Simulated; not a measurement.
# BPd3Nd, PBE: a self-consistent calculation at fixed positions

Program: an electronic-structure code (development build), plane waves with its own PAW datasets. The cell is strained, with displaced atoms. It was generated, and needn't be a real material.

## Input

Lengths are in Å, energies in eV and positions fractional. Keys for the starting density, mixing and convergence are left out.

```yaml
crystal:
  lattice:
    - [4.245486, 0.063769, 0.178413]
    - [0.063769, 4.170222, -0.002408]
    - [0.178413, -0.002408, 4.208427]
  atoms:
    - { symbol: B, position: [0.507028, 0.496721, 0.474432] }
    - { symbol: Pd, position: [0.9928, 0.532943, 0.5151], spin: 1.0 }
    - { symbol: Pd, position: [0.524471, 0.947876, 0.479153], spin: -1.0 }
    - { symbol: Pd, position: [0.483378, 0.500572, 0.023559], spin: 1.0 }
    - { symbol: Nd, position: [0.980981, 0.979599, 0.983271], spin: -3.0 }
kpoints:
  mp_grid: { grid: [4, 4, 4], shift: [0.0, 0.5, 0.5] }
magnetization:
  spin_polarized: true
scf:
  occupations: { method: fermi_dirac }
hamiltonian:
  pseudopotentials: { kind: paw }
  xc: pbe
basis:
  ecutwfc: 420
```

## Result

- Free energy: -28406.7037 eV per cell, -5681.3407 eV per atom (its zero depends on the PAW datasets)
- Energy extrapolated to zero smearing: -28406.6126 eV per cell
- Valence electrons: 71
- k-points at the start of the run: 32
- Spin: collinear
- Total spin moment of the cell: about -3.3 μB

Electrons near each atom are the smooth valence density's integral over a sphere (radii in Å: B 1.15, Pd 1.40, Nd 1.40). The spheres may overlap, only waves up to 11 Å⁻¹ are summed, and the values aren't ionic charges. The spin moments are the program's own, from other spheres that don't overlap.

| Atom | Electrons | Spin moment, μB |
|---|---|---|
| B 1 | 3.55 | 0.01 |
| Pd 2 | 17.66 | 0.01 |
| Pd 3 | 17.78 | 0.01 |
| Pd 4 | 17.70 | 0.01 |
| Nd 5 | 11.75 | -3.14 |

Long-wave Fourier components of the smooth valence density, as its integral over the cell times exp(-iG·r), in electrons:

| h k l | d, Å | Re | Im |
|---|---|---|---|
| 1 0 0 | 4.233 | -6.91 | 2.56 |
| 0 0 1 | 4.197 | -7.07 | -1.99 |
| 0 1 0 | 4.169 | -7.60 | 8.71 |
| 1 0 1 | 3.115 | -3.82 | 2.58 |
| 1 1 0 | 3.016 | -3.64 | 2.63 |
| 0 1 -1 | 2.962 | -3.46 | -5.29 |
| 0 1 1 | 2.953 | -3.12 | -5.04 |
| 1 -1 0 | 2.926 | -2.14 | 3.53 |
| 1 0 -1 | 2.862 | -3.79 | -7.74 |
| 1 1 1 | 2.519 | 32.7 | 1.61 |
| 1 -1 1 | 2.471 | 32.4 | -1.87 |
| 1 1 -1 | 2.385 | 31.4 | 2.96 |
| 1 -1 -1 | 2.335 | 28.4 | -0.13 |
| 2 0 0 | 2.116 | 27.6 | 0.77 |

This state isn't known to be the ground state. An open f shell has many self-consistent states, and a run often ends in a higher one.
